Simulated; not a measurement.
# Mo6Zr2, a composed functional: a self-consistent calculation at fixed positions

Program: an electronic-structure code (development build), plane waves with its own PAW datasets. The cell matches entry 1523052 of the Crystallography Open Database, at 0.971 times its volume per atom.

## Input

Lengths are in Å, energies in eV and positions fractional. Keys for the starting density, mixing and convergence are left out.

```yaml
crystal:
  lattice:
    - [4.894303, 0.0, 0.0]
    - [0.0, 4.894303, 0.0]
    - [0.0, 0.0, 4.894303]
  atoms:
    - { symbol: Mo, position: [0.25, 0.0, 0.5] }
    - { symbol: Mo, position: [0.5, 0.75, 0.0] }
    - { symbol: Mo, position: [0.75, 0.0, 0.5] }
    - { symbol: Mo, position: [0.5, 0.25, 0.0] }
    - { symbol: Mo, position: [0.0, 0.5, 0.75] }
    - { symbol: Mo, position: [0.0, 0.5, 0.25] }
    - { symbol: Zr, position: [0.0, 0.0, 0.0] }
    - { symbol: Zr, position: [0.5, 0.5, 0.5] }
kpoints:
  mp_grid: { grid: [4, 4, 4], shift: [0.5, 0.5, 0.5] }
magnetization:
  spin_polarized: false
scf:
  occupations: { method: fermi_dirac }
  lower_state_search: "off"
hamiltonian:
  pseudopotentials: { kind: paw }
  xc:
    exchange: { pbe: { weight: 1.0, kappa: 1.251, mu: 0.2516 } }
    correlation: pbesol
basis:
  ecutwfc: 420
```

## Result

- Free energy: -38377.5701 eV per cell, -4797.1963 eV per atom (its zero depends on the PAW datasets)
- Energy extrapolated to zero smearing: -38377.4373 eV per cell
- Valence electrons: 108
- k-points at the start of the run: 4
- Spin: not polarised

Electrons near each atom are the smooth valence density's integral over a sphere (radii in Å: Mo 1.40, Zr 1.40). The spheres may overlap, only waves up to 11 Å⁻¹ are summed, and the values aren't ionic charges.

| Atom | Electrons |
|---|---|
| Mo 1 | 13.23 |
| Mo 2 | 13.23 |
| Mo 3 | 13.23 |
| Mo 4 | 13.23 |
| Mo 5 | 13.23 |
| Mo 6 | 13.23 |
| Zr 7 | 10.86 |
| Zr 8 | 10.86 |

Long-wave Fourier components of the smooth valence density, as its integral over the cell times exp(-iG·r), in electrons:

| h k l | d, Å | Re | Im |
|---|---|---|---|
| 0 1 1 | 3.461 | -3.76 | 0.00 |
| 0 1 -1 | 3.461 | -3.76 | 0.00 |
| 1 0 1 | 3.461 | -3.76 | 0.00 |
| 1 0 -1 | 3.461 | -3.76 | 0.00 |
| 1 1 0 | 3.461 | -3.76 | 0.00 |
| 1 -1 0 | 3.461 | -3.76 | 0.00 |
| 0 0 2 | 2.447 | 21.2 | 0.00 |
| 0 2 0 | 2.447 | 21.2 | 0.00 |
| 2 0 0 | 2.447 | 21.2 | 0.00 |
| 0 1 2 | 2.189 | 20.4 | 0.00 |
| 0 1 -2 | 2.189 | 20.4 | 0.00 |
| 0 2 1 | 2.189 | -20.4 | 0.00 |
| 0 2 -1 | 2.189 | -20.4 | 0.00 |
| 1 0 2 | 2.189 | -20.4 | 0.00 |

This state isn't known to be the ground state.
